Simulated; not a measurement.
# La2H4, PBE: a self-consistent calculation at fixed positions

Program: an electronic-structure code (development build), plane waves with its own PAW datasets. The cell is strained, with displaced atoms. It was generated, and needn't be a real material.

## Input

Lengths are in Å, energies in eV and positions fractional. Keys for the starting density, mixing and convergence are left out.

```yaml
crystal:
  lattice:
    - [-2.766821, 5.685653, 2.839596]
    - [2.892235, 0.048596, 2.867819]
    - [2.835703, 2.824704, 0.105128]
  atoms:
    - { symbol: La, position: [0.996115, 0.026078, 0.007964] }
    - { symbol: La, position: [0.500526, 0.445587, 0.074982] }
    - { symbol: H, position: [0.126809, 0.329102, 0.259422] }
    - { symbol: H, position: [0.642254, 0.898999, 0.188365] }
    - { symbol: H, position: [0.362539, 0.105473, 0.794821] }
    - { symbol: H, position: [0.864886, 0.609147, 0.743479] }
kpoints:
  mp_grid: { grid: [3, 5, 6], shift: [0.0, 0.5, 0.0] }
magnetization:
  spin_polarized: false
scf:
  occupations: { method: fermi_dirac }
  lower_state_search: "off"
hamiltonian:
  pseudopotentials: { kind: paw }
  xc: pbe
basis:
  ecutwfc: 420
```

## Result

- Free energy: -12567.1033 eV per cell, -2094.5172 eV per atom (its zero depends on the PAW datasets)
- Energy extrapolated to zero smearing: -12567.0722 eV per cell
- Valence electrons: 26
- k-points at the start of the run: 46
- Spin: not polarised

Electrons near each atom are the smooth valence density's integral over a sphere (radii in Å: La 1.40, H 0.66). The spheres may overlap, only waves up to 11 Å⁻¹ are summed, and the values aren't ionic charges.

| Atom | Electrons |
|---|---|
| La 1 | 8.20 |
| La 2 | 8.19 |
| H 3 | 0.67 |
| H 4 | 0.68 |
| H 5 | 0.67 |
| H 6 | 0.68 |

Long-wave Fourier components of the smooth valence density, as its integral over the cell times exp(-iG·r), in electrons:

| h k l | d, Å | Re | Im |
|---|---|---|---|
| 1 0 0 | 6.486 | 0.09 | 0.29 |
| 0 1 1 | 3.462 | 0.12 | -0.60 |
| 0 1 0 | 3.396 | 0.52 | -2.65 |
| 1 0 1 | 3.360 | 0.11 | 2.06 |
| 1 1 1 | 3.340 | 9.08 | -1.49 |
| 1 -1 0 | 3.264 | 8.87 | -0.72 |
| 2 0 0 | 3.243 | 8.54 | 0.19 |
| 0 0 1 | 3.178 | 8.66 | -2.14 |
| 1 -1 -1 | 2.831 | 4.27 | 1.65 |
| 2 0 1 | 2.821 | 3.91 | -1.79 |
| 1 1 0 | 2.805 | 4.07 | 0.40 |
| 2 1 1 | 2.641 | 0.00 | 0.16 |
| 2 -1 0 | 2.595 | 0.20 | 1.49 |
| 1 0 -1 | 2.524 | -0.02 | -0.94 |

This state isn't known to be the ground state.
